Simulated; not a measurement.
# PtMnSbSeCdAg, a composed functional: a self-consistent calculation at fixed positions

Program: an electronic-structure code (development build), plane waves with its own PAW datasets. The cell is a stack of two films. It was generated, and needn't be a real material.

## Input

Lengths are in Å, energies in eV and positions fractional. Keys for the starting density, mixing and convergence are left out.

```yaml
crystal:
  lattice:
    - [4.498779, 0.035055, -0.067423]
    - [2.219031, -3.753037, -0.130849]
    - [-0.118084, 0.196446, 7.665445]
  atoms:
    - { symbol: Pt, position: [0.673295, 0.512223, 0.223747] }
    - { symbol: Mn, position: [0.324577, 0.17386, 0.119434] }
    - { symbol: Sb, position: [0.944117, 0.871777, 0.343318] }
    - { symbol: Se, position: [0.125537, 0.098103, 0.759647] }
    - { symbol: Cd, position: [0.481262, 0.412289, 0.538695] }
    - { symbol: Ag, position: [0.46263, 0.441039, 0.901447] }
kpoints:
  mp_grid: { grid: [5, 5, 3], shift: [0.5, 0.5, 0.5] }
magnetization:
  spin_polarized: true
scf:
  occupations: { method: cold, width: 0.0904 }
hamiltonian:
  pseudopotentials: { kind: paw }
  xc: { exchange: r2scan, correlation: pbe }
basis:
  ecutwfc: 500
```

## Result

- Free energy: -44286.6704 eV per cell, -7381.1117 eV per atom (its zero depends on the PAW datasets)
- Energy extrapolated to zero smearing: -44286.6704 eV per cell
- Valence electrons: 103
- k-points at the start of the run: 38
- Spin: collinear
- Total spin moment of the cell: about 4.3 μB

Electrons near each atom are the smooth valence density's integral over a sphere (radii in Å: Pt 1.40, Mn 1.40, Sb 1.40, Se 1.40, Cd 1.40, Ag 1.40). The spheres may overlap, only waves up to 11 Å⁻¹ are summed, and the values aren't ionic charges. The spin moments are the program's own, from other spheres that don't overlap.

| Atom | Electrons | Spin moment, μB |
|---|---|---|
| Pt 1 | 17.25 | 0.08 |
| Mn 2 | 14.16 | 4.02 |
| Sb 3 | 13.31 | -0.04 |
| Se 4 | 14.99 | 0.00 |
| Cd 5 | 18.80 | 0.00 |
| Ag 6 | 18.16 | 0.05 |

Long-wave Fourier components of the smooth valence density, as its integral over the cell times exp(-iG·r), in electrons:

| h k l | d, Å | Re | Im |
|---|---|---|---|
| 0 0 1 | 7.655 | 2.75 | -7.52 |
| 1 0 0 | 3.890 | -22.2 | -9.18 |
| 1 1 0 | 3.833 | 23.9 | 3.04 |
| 0 0 2 | 3.828 | -9.64 | 1.93 |
| 0 1 0 | 3.766 | -16.8 | -22.1 |
| 1 1 -1 | 3.502 | -12.6 | -20.9 |
| 1 0 -1 | 3.468 | -23.6 | -7.20 |
| 1 0 1 | 3.468 | 11.4 | -10.4 |
| 0 1 -1 | 3.451 | -11.6 | -10.2 |
| 1 1 1 | 3.357 | -9.88 | 0.88 |
| 0 1 1 | 3.312 | 11.5 | -5.91 |
| 1 1 -2 | 2.783 | 16.3 | 8.79 |
| 0 1 -2 | 2.757 | -1.70 | -4.56 |
| 1 0 -2 | 2.729 | -15.2 | -13.8 |

This state isn't known to be the ground state.
